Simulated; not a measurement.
# Au3Cu, PBE0: a self-consistent calculation at fixed positions

Program: an electronic-structure code (development build), plane waves with its own PAW datasets. The cell is a crystal's, with a point defect. It was generated, and needn't be a real material.

## Input

Lengths are in Å, energies in eV and positions fractional. Keys for the starting density, mixing and convergence are left out.

```yaml
crystal:
  lattice:
    - [4.148252, 0.002425, 0.000848]
    - [0.002425, 4.124172, 0.022737]
    - [0.000848, 0.022737, 4.112457]
  atoms:
    - { symbol: Au, position: [0.938017, 0.427034, 0.499561] }
    - { symbol: Au, position: [0.495873, 0.036831, 0.580762] }
    - { symbol: Cu, position: [0.501986, 0.47825, 0.065179] }
    - { symbol: Au, position: [0.972678, 0.974016, 0.032009] }
kpoints:
  mp_grid: { grid: [3, 3, 3], shift: [0, 0, 0] }
magnetization:
  spin_polarized: false
scf:
  occupations: { method: fermi_dirac }
hamiltonian:
  pseudopotentials: { kind: paw }
  xc: pbe0
basis:
  ecutwfc: 420
```

## Result

The hybrid ran on the mesh above. Its free energy and density were then corrected to a 4×5×5 mesh, by adding the change that a PBE run showed between the two meshes.

- Free energy: -46071.5945 eV per cell, -11517.8986 eV per atom (its zero depends on the PAW datasets)
- Valence electrons: 76
- k-points at the start of the run: 14
- Spin: not polarised

Electrons near each atom are the smooth valence density's integral over a sphere (radii in Å: Au 1.40, Cu 1.40). The spheres may overlap, only waves up to 11 Å⁻¹ are summed, and the values aren't ionic charges.

| Atom | Electrons |
|---|---|
| Au 1 | 17.93 |
| Au 2 | 17.94 |
| Cu 3 | 18.35 |
| Au 4 | 17.83 |

Long-wave Fourier components of the smooth valence density, as its integral over the cell times exp(-iG·r), in electrons:

| h k l | d, Å | Re | Im |
|---|---|---|---|
| 1 0 0 | 4.148 | -3.11 | 7.87 |
| 0 1 0 | 4.124 | -0.73 | -9.65 |
| 0 0 1 | 4.112 | 2.00 | -2.40 |
| 0 1 1 | 2.928 | -0.67 | 16.3 |
| 1 1 0 | 2.926 | 6.36 | -0.70 |
| 1 -1 0 | 2.923 | 3.23 | -4.20 |
| 1 0 1 | 2.921 | -2.14 | -4.11 |
| 1 0 -1 | 2.920 | -3.40 | 0.10 |
| 0 1 -1 | 2.896 | -2.41 | -1.54 |
| 1 1 1 | 2.393 | 34.6 | -1.54 |
| 1 -1 -1 | 2.391 | 37.3 | 11.0 |
| 1 1 -1 | 2.375 | 33.7 | 20.7 |
| 1 -1 1 | 2.374 | 37.8 | -11.4 |
| 2 0 0 | 2.074 | 31.7 | 7.88 |

This state isn't known to be the ground state.
